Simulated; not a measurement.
# F4La4S4, r2SCAN: a self-consistent calculation at fixed positions

Program: an electronic-structure code (development build), plane waves with its own PAW datasets. The cell is strained, with displaced atoms. It was generated, and needn't be a real material.

## Input

Lengths are in Å, energies in eV and positions fractional. Keys for the starting density, mixing and convergence are left out.

```yaml
crystal:
  lattice:
    - [7.83646, 0.057053, -0.120115]
    - [0.028527, 3.839062, 0.038257]
    - [-0.103615, 0.066004, 7.278236]
  atoms:
    - { symbol: F, position: [0.38231, 0.255212, 0.986909] }
    - { symbol: F, position: [0.866347, 0.255161, 0.993291] }
    - { symbol: F, position: [0.155296, 0.758165, 0.002945] }
    - { symbol: F, position: [0.629983, 0.765063, 0.006572] }
    - { symbol: La, position: [0.083492, 0.248724, 0.258207] }
    - { symbol: La, position: [0.619666, 0.239379, 0.256445] }
    - { symbol: La, position: [0.37504, 0.739661, 0.770696] }
    - { symbol: La, position: [0.867732, 0.727353, 0.770856] }
    - { symbol: S, position: [0.12788, 0.261752, 0.618355] }
    - { symbol: S, position: [0.614742, 0.249096, 0.669981] }
    - { symbol: S, position: [0.365121, 0.739149, 0.350917] }
    - { symbol: S, position: [0.888839, 0.798616, 0.371243] }
kpoints:
  mp_grid: { grid: [3, 5, 3], shift: [0.5, 0.5, 0.5] }
magnetization:
  spin_polarized: false
scf:
  occupations: { method: gaussian, width: 0.033 }
  lower_state_search: "off"
hamiltonian:
  pseudopotentials: { kind: paw }
  xc: r2scan
basis:
  ecutwfc: 500
```

## Result

- Free energy: -31948.2073 eV per cell, -2662.3506 eV per atom (its zero depends on the PAW datasets)
- Energy extrapolated to zero smearing: -31948.2073 eV per cell
- Valence electrons: 96
- k-points at the start of the run: 23
- Spin: not polarised

Electrons near each atom are the smooth valence density's integral over a sphere (radii in Å: F 0.96, La 1.40, S 1.32). The spheres may overlap, only waves up to 11 Å⁻¹ are summed, and the values aren't ionic charges.

| Atom | Electrons |
|---|---|
| F 1 | 6.74 |
| F 2 | 6.76 |
| F 3 | 6.73 |
| F 4 | 6.74 |
| La 5 | 8.33 |
| La 6 | 8.12 |
| La 7 | 8.18 |
| La 8 | 8.14 |
| S 9 | 5.52 |
| S 10 | 5.54 |
| S 11 | 5.44 |
| S 12 | 5.66 |

Long-wave Fourier components of the smooth valence density, as its integral over the cell times exp(-iG·r), in electrons:

| h k l | d, Å | Re | Im |
|---|---|---|---|
| 1 0 0 | 7.833 | -0.20 | 0.72 |
| 0 0 1 | 7.275 | 15.2 | 0.45 |
| 1 0 -1 | 5.412 | -3.06 | 3.23 |
| 1 0 1 | 5.253 | -2.54 | -1.54 |
| 2 0 0 | 3.917 | 0.54 | 1.05 |
| 0 1 0 | 3.838 | 0.40 | -0.29 |
| 0 0 2 | 3.637 | 0.24 | 4.88 |
| 2 0 -1 | 3.492 | 6.64 | 4.94 |
| 1 1 0 | 3.467 | 2.16 | 0.30 |
| 1 -1 0 | 3.426 | -1.90 | 1.88 |
| 0 1 1 | 3.422 | -8.18 | -0.52 |
| 2 0 1 | 3.406 | -12.7 | -1.11 |
| 0 1 -1 | 3.368 | 7.87 | 3.69 |
| 1 0 -2 | 3.337 | 0.25 | -2.05 |

This state isn't known to be the ground state.
